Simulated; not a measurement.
# In4Ga6, r2SCAN with spin-orbit coupling: a self-consistent calculation at fixed positions

Program: an electronic-structure code (development build), plane waves with its own PAW datasets. The cell is a known structure type with other elements put in, at an estimated volume. It was generated, and needn't be a real material.

## Input

Lengths are in Å, energies in eV and positions fractional. Keys for the starting density, mixing and convergence are left out.

```yaml
crystal:
  lattice:
    - [3.102869, 5.374325, 0.0]
    - [-3.102869, 5.374325, 0.0]
    - [0.0, -3.582883, 5.470222]
  atoms:
    - { symbol: In, position: [0.35731, 0.35731, 0.07193] }
    - { symbol: In, position: [0.14269, 0.14269, 0.42807] }
    - { symbol: In, position: [0.64269, 0.64269, 0.92807] }
    - { symbol: In, position: [0.85731, 0.85731, 0.57193] }
    - { symbol: Ga, position: [0.548, 0.952, 0.75] }
    - { symbol: Ga, position: [0.25, 0.548, 0.75] }
    - { symbol: Ga, position: [0.952, 0.25, 0.75] }
    - { symbol: Ga, position: [0.452, 0.048, 0.25] }
    - { symbol: Ga, position: [0.75, 0.452, 0.25] }
    - { symbol: Ga, position: [0.048, 0.75, 0.25] }
kpoints:
  mp_grid: { grid: [4, 4, 4], shift: [0.0, 0.0, 0.0] }
magnetization:
  noncollinear: true
  spin_orbit: true
scf:
  occupations: { method: fermi_dirac }
hamiltonian:
  pseudopotentials: { kind: paw_fr }
  xc: r2scan
basis:
  ecutwfc: 500
```

## Result

- Free energy: -45126.5452 eV per cell, -4512.6545 eV per atom (its zero depends on the PAW datasets)
- Energy extrapolated to zero smearing: -45126.4836 eV per cell
- Valence electrons: 130
- k-points at the start of the run: 13
- Spin: spinor wavefunctions, with every site's spin moment under 0.01 μB

Electrons near each atom are the smooth valence density's integral over a sphere (radii in Å: In 1.40, Ga 1.40). The spheres may overlap, only waves up to 11 Å⁻¹ are summed, and the values aren't ionic charges.

| Atom | Electrons |
|---|---|
| In 1 | 12.11 |
| In 2 | 12.11 |
| In 3 | 12.11 |
| In 4 | 12.11 |
| Ga 5 | 12.37 |
| Ga 6 | 12.37 |
| Ga 7 | 12.37 |
| Ga 8 | 12.37 |
| Ga 9 | 12.37 |
| Ga 10 | 12.37 |

Long-wave Fourier components of the smooth valence density, as its integral over the cell times exp(-iG·r), in electrons:

| h k l | d, Å | Re | Im |
|---|---|---|---|
| 1 1 0 | 4.496 | -17.5 | 0.00 |
| 0 1 -1 | 4.496 | -17.5 | 0.00 |
| 1 0 -1 | 4.496 | -17.5 | 0.00 |
| 0 1 1 | 3.261 | -21.6 | 0.00 |
| 1 0 1 | 3.261 | -21.6 | 0.00 |
| 1 1 -2 | 3.261 | -21.6 | 0.00 |
| 1 2 -1 | 3.103 | 4.95 | 0.00 |
| 2 1 -1 | 3.103 | 4.95 | 0.00 |
| 1 -1 0 | 3.103 | 4.95 | 0.00 |
| 0 0 2 | 2.735 | -34.6 | 0.00 |
| 1 2 0 | 2.699 | -42.3 | 0.00 |
| 1 2 -2 | 2.699 | 42.3 | 0.00 |
| 1 -1 1 | 2.699 | -42.3 | 0.00 |
| 1 -1 -1 | 2.699 | 42.3 | 0.00 |

This state isn't known to be the ground state.
